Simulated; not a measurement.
# Cr2Br4, a composed functional: a self-consistent calculation at fixed positions

Program: an electronic-structure code (development build), plane waves with its own PAW datasets. The cell is a known structure type with other elements put in, at an estimated volume. It was generated, and needn't be a real material.

## Input

Lengths are in Å, energies in eV and positions fractional. Keys for the starting density, mixing and convergence are left out.

```yaml
crystal:
  lattice:
    - [6.315468, 0.0, 0.0]
    - [0.0, 7.002621, 0.0]
    - [0.0, 0.0, 3.68737]
  atoms:
    - { symbol: Cr, position: [0.0, 0.0, 0.0] }
    - { symbol: Cr, position: [0.5, 0.5, 0.5] }
    - { symbol: Br, position: [0.278, 0.362, 0.0] }
    - { symbol: Br, position: [0.722, 0.638, 0.0] }
    - { symbol: Br, position: [0.778, 0.138, 0.5] }
    - { symbol: Br, position: [0.222, 0.862, 0.5] }
kpoints:
  mp_grid: { grid: [3, 3, 5], shift: [0.0, 0.0, 0.0] }
magnetization:
  spin_polarized: false
scf:
  occupations: { method: fermi_dirac }
  lower_state_search: "off"
hamiltonian:
  pseudopotentials: { kind: paw }
  xc: { exchange: { b88: 0.82, pbe: 0.18 }, correlation: lda }
basis:
  ecutwfc: 420
```

## Result

- Free energy: -18147.0053 eV per cell, -3024.5009 eV per atom (its zero depends on the PAW datasets)
- Energy extrapolated to zero smearing: -18146.7237 eV per cell
- Valence electrons: 56
- k-points at the start of the run: 12
- Spin: not polarised

Electrons near each atom are the smooth valence density's integral over a sphere (radii in Å: Cr 1.40, Br 1.40). The spheres may overlap, only waves up to 11 Å⁻¹ are summed, and the values aren't ionic charges.

| Atom | Electrons |
|---|---|
| Cr 1 | 13.07 |
| Cr 2 | 13.07 |
| Br 3 | 6.15 |
| Br 4 | 6.15 |
| Br 5 | 6.15 |
| Br 6 | 6.15 |

Long-wave Fourier components of the smooth valence density, as its integral over the cell times exp(-iG·r), in electrons:

| h k l | d, Å | Re | Im |
|---|---|---|---|
| 1 1 0 | 4.690 | 25.2 | 0.00 |
| 1 -1 0 | 4.690 | 25.2 | 0.00 |
| 0 2 0 | 3.501 | 18.2 | 0.00 |
| 0 1 1 | 3.263 | 11.1 | 0.00 |
| 0 1 -1 | 3.263 | 11.1 | 0.00 |
| 1 0 1 | 3.184 | 17.1 | 0.00 |
| 1 0 -1 | 3.184 | 17.1 | 0.00 |
| 2 0 0 | 3.158 | 7.67 | 0.00 |
| 1 2 0 | 3.062 | 11.6 | 0.00 |
| 1 -2 0 | 3.062 | -11.6 | 0.00 |
| 1 1 1 | 2.899 | -8.01 | 0.00 |
| 1 1 -1 | 2.899 | -8.01 | 0.00 |
| 1 -1 1 | 2.899 | 8.01 | 0.00 |
| 1 -1 -1 | 2.899 | 8.01 | 0.00 |

This state isn't known to be the ground state.
